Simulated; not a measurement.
# InKRb2F6, a composed functional: a self-consistent calculation at fixed positions

Program: an electronic-structure code (development build), plane waves with its own PAW datasets. The cell is strained, with displaced atoms. It was generated, and needn't be a real material.

## Input

Lengths are in Å, energies in eV and positions fractional. Keys for the starting density, mixing and convergence are left out.

```yaml
crystal:
  lattice:
    - [0.073022, 4.666968, 4.666549]
    - [4.730718, 0.008363, 4.731207]
    - [4.670593, 4.671502, 0.068488]
  atoms:
    - { symbol: In, position: [0.021512, 0.959976, 0.037163] }
    - { symbol: K, position: [0.492932, 0.503296, 0.523829] }
    - { symbol: Rb, position: [0.259899, 0.275207, 0.224925] }
    - { symbol: Rb, position: [0.751353, 0.748091, 0.752835] }
    - { symbol: F, position: [0.261303, 0.229927, 0.758487] }
    - { symbol: F, position: [0.752177, 0.781524, 0.233676] }
    - { symbol: F, position: [0.77901, 0.234167, 0.195852] }
    - { symbol: F, position: [0.223763, 0.764378, 0.786976] }
    - { symbol: F, position: [0.216853, 0.756921, 0.263065] }
    - { symbol: F, position: [0.795231, 0.239556, 0.749726] }
kpoints:
  mp_grid: { grid: [2, 2, 2], shift: [0, 0, 0] }
magnetization:
  spin_polarized: false
scf:
  occupations: { method: fermi_dirac }
hamiltonian:
  pseudopotentials: { kind: paw }
  xc:
    exchange: pbe
    correlation: pbe
    exx: [{ coeff: 0.38, omega: 0.713 }, { coeff: 0.101 }]
basis:
  ecutwfc: 420
```

## Result

The hybrid ran on the mesh above. Its free energy and density were then corrected to a 4×4×4 mesh, by adding the change that a PBE run showed between the two meshes.

- Free energy: -18540.9398 eV per cell, -1854.0940 eV per atom (its zero depends on the PAW datasets)
- Valence electrons: 82
- k-points at the start of the run: 8
- Spin: not polarised

Electrons near each atom are the smooth valence density's integral over a sphere (radii in Å: In 1.40, K 1.40, Rb 1.40, F 0.96). The spheres may overlap, only waves up to 11 Å⁻¹ are summed, and the values aren't ionic charges.

| Atom | Electrons |
|---|---|
| In 1 | 11.49 |
| K 2 | 7.94 |
| Rb 3 | 7.43 |
| Rb 4 | 7.43 |
| F 5 | 6.72 |
| F 6 | 6.74 |
| F 7 | 6.74 |
| F 8 | 6.75 |
| F 9 | 6.78 |
| F 10 | 6.71 |

Long-wave Fourier components of the smooth valence density, as its integral over the cell times exp(-iG·r), in electrons:

| h k l | d, Å | Re | Im |
|---|---|---|---|
| 1 1 1 | 5.444 | 8.93 | -0.29 |
| 0 1 0 | 5.431 | 5.81 | 2.56 |
| 0 0 1 | 5.338 | 8.29 | -0.83 |
| 1 0 0 | 5.331 | 7.83 | -1.73 |
| 1 0 1 | 4.665 | 16.7 | -3.26 |
| 1 1 0 | 4.663 | 17.1 | 3.22 |
| 0 1 1 | 4.663 | 18.0 | -2.16 |
| 1 2 1 | 3.345 | 11.9 | -1.03 |
| 1 1 2 | 3.302 | 12.1 | -4.13 |
| 2 1 1 | 3.299 | 11.8 | -0.40 |
| 0 1 -1 | 3.297 | 10.1 | 2.66 |
| 1 -1 0 | 3.293 | 11.3 | -1.68 |
| 1 0 -1 | 3.251 | 11.5 | 2.31 |
| 1 2 2 | 2.836 | -1.59 | -0.10 |

This state isn't known to be the ground state.
